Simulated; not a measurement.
# O3Cu2Sr, a composed functional: a self-consistent calculation at fixed positions

Program: an electronic-structure code (development build), plane waves with its own PAW datasets. The cell is strained, with displaced atoms. It was generated, and needn't be a real material.

## Input

Lengths are in Å, energies in eV and positions fractional. Keys for the starting density, mixing and convergence are left out.

```yaml
crystal:
  lattice:
    - [3.866475, -0.105456, -0.058437]
    - [2.088323, -6.05567, -0.022198]
    - [0.051916, 0.004241, -3.485134]
  atoms:
    - { symbol: O, position: [0.495704, 0.980236, 0.011941], spin: 0.0 }
    - { symbol: Cu, position: [0.308963, 0.330747, 0.023599], spin: 1.0 }
    - { symbol: Cu, position: [0.653255, 0.675231, 0.991291], spin: 1.0 }
    - { symbol: O, position: [0.172306, 0.650363, 0.014822], spin: 0.0 }
    - { symbol: O, position: [0.848346, 0.328395, 0.984663], spin: 0.0 }
    - { symbol: Sr, position: [0.011977, 0.986079, 0.528814], spin: 0.0 }
kpoints:
  mp_grid: { grid: [5, 3, 5], shift: [0, 0, 0] }
magnetization:
  spin_polarized: true
scf:
  occupations: { method: fermi_dirac }
hamiltonian:
  pseudopotentials: { kind: paw }
  xc:
    exchange: pbe
    correlation: pbe
    exx: { coeff: 0.197, omega: 0.322 }
basis:
  ecutwfc: 420
```

## Result

- Free energy: -18496.5903 eV per cell, -3082.7650 eV per atom (its zero depends on the PAW datasets)
- Energy extrapolated to zero smearing: -18496.5867 eV per cell
- Valence electrons: 66
- k-points at the start of the run: 38
- Spin: collinear
- Total spin moment of the cell: about 2.0 μB

Electrons near each atom are the smooth valence density's integral over a sphere (radii in Å: O 0.95, Cu 1.40, Sr 1.40). The spheres may overlap, only waves up to 11 Å⁻¹ are summed, and the values aren't ionic charges. The spin moments are the program's own, from other spheres that don't overlap.

| Atom | Electrons | Spin moment, μB |
|---|---|---|
| O 1 | 5.74 | 0.13 |
| Cu 2 | 19.04 | 0.67 |
| Cu 3 | 19.14 | 0.67 |
| O 4 | 5.71 | 0.26 |
| O 5 | 5.71 | 0.21 |
| Sr 6 | 8.10 | 0.00 |

Long-wave Fourier components of the smooth valence density, as its integral over the cell times exp(-iG·r), in electrons:

| h k l | d, Å | Re | Im |
|---|---|---|---|
| 0 1 0 | 5.997 | -8.91 | 1.30 |
| 1 1 0 | 3.734 | -12.1 | -2.47 |
| 1 0 0 | 3.620 | -8.53 | -2.62 |
| 0 0 1 | 3.484 | 39.8 | -0.79 |
| 0 1 -1 | 3.017 | -16.4 | -1.00 |
| 0 1 1 | 3.008 | -20.1 | 1.43 |
| 0 2 0 | 2.998 | -11.0 | 2.05 |
| 1 2 0 | 2.854 | 19.3 | 0.90 |
| 1 -1 0 | 2.706 | 18.7 | 4.68 |
| 1 1 1 | 2.584 | -16.2 | -0.33 |
| 1 0 1 | 2.548 | -18.9 | -0.16 |
| 1 1 -1 | 2.512 | -21.4 | -4.06 |
| 1 0 -1 | 2.474 | -12.5 | -2.71 |
| 0 2 -1 | 2.277 | -18.0 | -0.42 |

This state isn't known to be the ground state.
